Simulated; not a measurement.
# N3HSr4, HSE06: a self-consistent calculation at fixed positions

Program: an electronic-structure code (development build), plane waves with its own PAW datasets. The cell is a crystal's, with a point defect. It was generated, and needn't be a real material.

## Input

Lengths are in Å, energies in eV and positions fractional. Keys for the starting density, mixing and convergence are left out.

```yaml
crystal:
  lattice:
    - [-0.001522, 3.856404, -0.000769]
    - [6.8111, -1.930891, 0.000292]
    - [0.559066, 0.001133, -6.783362]
  atoms:
    - { symbol: "N", position: [0.018013, 0.048024, 0.913378] }
    - { symbol: H, position: [0.978795, 0.958292, 0.085444] }
    - { symbol: Sr, position: [0.348884, 0.705548, 0.913325] }
    - { symbol: Sr, position: [0.651705, 0.291068, 0.088214] }
    - { symbol: "N", position: [0.247846, 0.48926, 0.250634] }
    - { symbol: "N", position: [0.774176, 0.508955, 0.746081] }
    - { symbol: Sr, position: [0.162742, 0.302984, 0.605362] }
    - { symbol: Sr, position: [0.847398, 0.689229, 0.390002] }
kpoints:
  mp_grid: { grid: [3, 2, 2], shift: [0, 0, 0] }
magnetization:
  spin_polarized: false
scf:
  occupations: { method: gaussian, width: 0.0179 }
hamiltonian:
  pseudopotentials: { kind: paw }
  xc: hse06
basis:
  ecutwfc: 420
```

## Result

The hybrid ran on the mesh above. Its free energy and density were then corrected to a 5×3×3 mesh, by adding the change that a PBE run showed between the two meshes.

- Free energy: -15357.2306 eV per cell, -1919.6538 eV per atom (its zero depends on the PAW datasets)
- Valence electrons: 56
- k-points at the start of the run: 8
- Spin: not polarised

Electrons near each atom are the smooth valence density's integral over a sphere (radii in Å: N 1.02, H 0.66, Sr 1.40). The spheres may overlap, only waves up to 11 Å⁻¹ are summed, and the values aren't ionic charges.

| Atom | Electrons |
|---|---|
| N 1 | 4.64 |
| H 2 | 0.69 |
| Sr 3 | 8.08 |
| Sr 4 | 8.08 |
| N 5 | 4.70 |
| N 6 | 4.68 |
| Sr 7 | 8.12 |
| Sr 8 | 8.13 |

Long-wave Fourier components of the smooth valence density, as its integral over the cell times exp(-iG·r), in electrons:

| h k l | d, Å | Re | Im |
|---|---|---|---|
| 0 1 0 | 6.787 | -14.8 | -1.51 |
| 0 0 1 | 6.783 | 6.25 | 2.01 |
| 0 1 1 | 5.008 | 6.92 | 1.41 |
| 0 1 -1 | 4.612 | 4.08 | -3.02 |
| 1 -1 0 | 3.710 | 4.12 | 0.40 |
| 1 0 0 | 3.709 | 5.11 | -0.62 |
| 0 2 0 | 3.394 | -5.65 | -2.39 |
| 0 0 2 | 3.392 | 1.20 | 2.73 |
| 1 -1 -1 | 3.286 | -4.71 | -0.39 |
| 1 0 1 | 3.286 | -3.62 | 1.76 |
| 1 -1 1 | 3.225 | -8.48 | 2.16 |
| 1 0 -1 | 3.223 | -7.98 | -2.04 |
| 0 2 1 | 3.140 | 2.32 | -0.13 |
| 0 1 2 | 3.139 | -8.99 | 1.74 |

This state isn't known to be the ground state.
